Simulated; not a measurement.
# TmGe2Re2, PBE: a self-consistent calculation at fixed positions

Program: an electronic-structure code (development build), plane waves with its own PAW datasets. The cell is a known structure type with other elements put in, then strained and with its atoms displaced. It was generated, and needn't be a real material.

## Input

Lengths are in Å, energies in eV and positions fractional. Keys for the starting density, mixing and convergence are left out.

```yaml
crystal:
  lattice:
    - [0.044001, 4.239898, 0.008075]
    - [4.276187, 0.044001, -0.076705]
    - [2.247758, 2.13272, -4.984378]
  atoms:
    - { symbol: Tm, position: [0.000235, 0.028979, 0.936983] }
    - { symbol: Ge, position: [0.368818, 0.3762, 0.213062] }
    - { symbol: Ge, position: [0.71233, 0.610213, 0.741864] }
    - { symbol: Re, position: [0.708067, 0.268552, 0.47937] }
    - { symbol: Re, position: [0.258223, 0.798912, 0.534939] }
kpoints:
  mp_grid: { grid: [5, 5, 4], shift: [0.0, 0.5, 0.0] }
magnetization:
  spin_polarized: true
scf:
  occupations: { method: fermi_dirac, width: 0.0684 }
hamiltonian:
  pseudopotentials: { kind: paw }
  xc: pbe
basis:
  ecutwfc: 420
```

## Result

- Free energy: -43236.0164 eV per cell, -8647.2033 eV per atom (its zero depends on the PAW datasets)
- Energy extrapolated to zero smearing: -43235.9420 eV per cell
- Valence electrons: 81
- k-points at the start of the run: 51
- Spin: collinear
- Total spin moment of the cell: about 1.3 μB

Electrons near each atom are the smooth valence density's integral over a sphere (radii in Å: Tm 1.40, Ge 1.40, Re 1.40). The spheres may overlap, only waves up to 11 Å⁻¹ are summed, and the values aren't ionic charges. The spin moments are the program's own, from other spheres that don't overlap.

| Atom | Electrons | Spin moment, μB |
|---|---|---|
| Tm 1 | 20.94 | 1.41 |
| Ge 2 | 13.53 | 0.00 |
| Ge 3 | 13.90 | 0.00 |
| Re 4 | 13.80 | -0.03 |
| Re 5 | 14.04 | 0.00 |

Long-wave Fourier components of the smooth valence density, as its integral over the cell times exp(-iG·r), in electrons:

| h k l | d, Å | Re | Im |
|---|---|---|---|
| 0 0 1 | 4.948 | -3.30 | 8.93 |
| 0 1 1 | 3.975 | -3.88 | 2.30 |
| 1 0 0 | 3.903 | 4.67 | 2.23 |
| 1 0 1 | 3.891 | 3.19 | 9.66 |
| 0 1 0 | 3.873 | 3.22 | -4.33 |
| 1 1 1 | 3.041 | 18.9 | 4.35 |
| 1 -1 0 | 2.979 | 17.2 | -7.75 |
| 0 1 2 | 2.657 | 28.2 | 10.0 |
| 1 1 2 | 2.617 | 30.4 | 6.51 |
| 1 0 -1 | 2.609 | 26.8 | -11.4 |
| 1 0 2 | 2.598 | 8.73 | 10.2 |
| 1 -1 -1 | 2.584 | 22.6 | 3.78 |
| 0 1 -1 | 2.567 | 23.4 | -9.01 |
| 1 1 0 | 2.566 | 22.9 | -3.07 |

This state isn't known to be the ground state. An open f shell has many self-consistent states, and a run often ends in a higher one.
